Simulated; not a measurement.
# Cl6TbCs2, PBE: a self-consistent calculation at fixed positions

Program: an electronic-structure code (development build), plane waves with its own PAW datasets. The cell is a known structure type with other elements put in, then strained and with its atoms displaced. It was generated, and needn't be a real material.

## Input

Lengths are in Å, energies in eV and positions fractional. Keys for the starting density, mixing and convergence are left out.

```yaml
crystal:
  lattice:
    - [7.430133, -0.037352, -0.035354]
    - [-3.747415, 6.45418, 0.033864]
    - [-0.028663, 0.015154, 5.995807]
  atoms:
    - { symbol: Cl, position: [0.157538, 0.828406, 0.240983] }
    - { symbol: Cl, position: [0.16248, 0.349176, 0.253873] }
    - { symbol: Cl, position: [0.659025, 0.839693, 0.223996] }
    - { symbol: Cl, position: [0.832633, 0.171845, 0.773699] }
    - { symbol: Cl, position: [0.330232, 0.162832, 0.733483] }
    - { symbol: Cl, position: [0.820461, 0.650946, 0.7374] }
    - { symbol: Tb, position: [0.013969, 0.00386, 0.009417] }
    - { symbol: Cs, position: [0.65884, 0.338252, 0.241398] }
    - { symbol: Cs, position: [0.325644, 0.65654, 0.73123] }
kpoints:
  mp_grid: { grid: [3, 3, 3], shift: [0.0, 0.0, 0.0] }
magnetization:
  spin_polarized: false
scf:
  occupations: { method: fermi_dirac }
  lower_state_search: "off"
hamiltonian:
  pseudopotentials: { kind: paw }
  xc: pbe
basis:
  ecutwfc: 420
```

## Result

- Free energy: -27773.6183 eV per cell, -3085.9576 eV per atom (its zero depends on the PAW datasets)
- Energy extrapolated to zero smearing: -27773.1847 eV per cell
- Valence electrons: 79
- k-points at the start of the run: 14
- Spin: not polarised

Electrons near each atom are the smooth valence density's integral over a sphere (radii in Å: Cl 1.28, Tb 1.40, Cs 1.40). The spheres may overlap, only waves up to 11 Å⁻¹ are summed, and the values aren't ionic charges.

| Atom | Electrons |
|---|---|
| Cl 1 | 6.22 |
| Cl 2 | 6.17 |
| Cl 3 | 6.17 |
| Cl 4 | 6.16 |
| Cl 5 | 6.17 |
| Cl 6 | 6.14 |
| Tb 7 | 16.81 |
| Cs 8 | 6.68 |
| Cs 9 | 6.68 |

Long-wave Fourier components of the smooth valence density, as its integral over the cell times exp(-iG·r), in electrons:

| h k l | d, Å | Re | Im |
|---|---|---|---|
| 1 -1 0 | 6.463 | 15.0 | -0.90 |
| 0 1 0 | 6.435 | 14.2 | -0.58 |
| 1 0 0 | 6.407 | 15.6 | -1.43 |
| 0 0 1 | 5.995 | 16.7 | -0.98 |
| 1 -1 -1 | 4.419 | 13.6 | 0.66 |
| 0 1 1 | 4.398 | 16.1 | -1.63 |
| 1 0 -1 | 4.390 | 14.7 | 1.75 |
| 0 1 -1 | 4.376 | 14.9 | 0.47 |
| 1 -1 1 | 4.372 | 14.0 | -0.36 |
| 1 0 1 | 4.365 | 14.3 | -0.08 |
| 1 -2 0 | 3.731 | 12.8 | -0.73 |
| 2 -1 0 | 3.715 | 12.6 | -1.58 |
| 1 1 0 | 3.699 | 12.6 | -1.38 |
| 2 -2 0 | 3.231 | -5.03 | -2.92 |

This state isn't known to be the ground state.
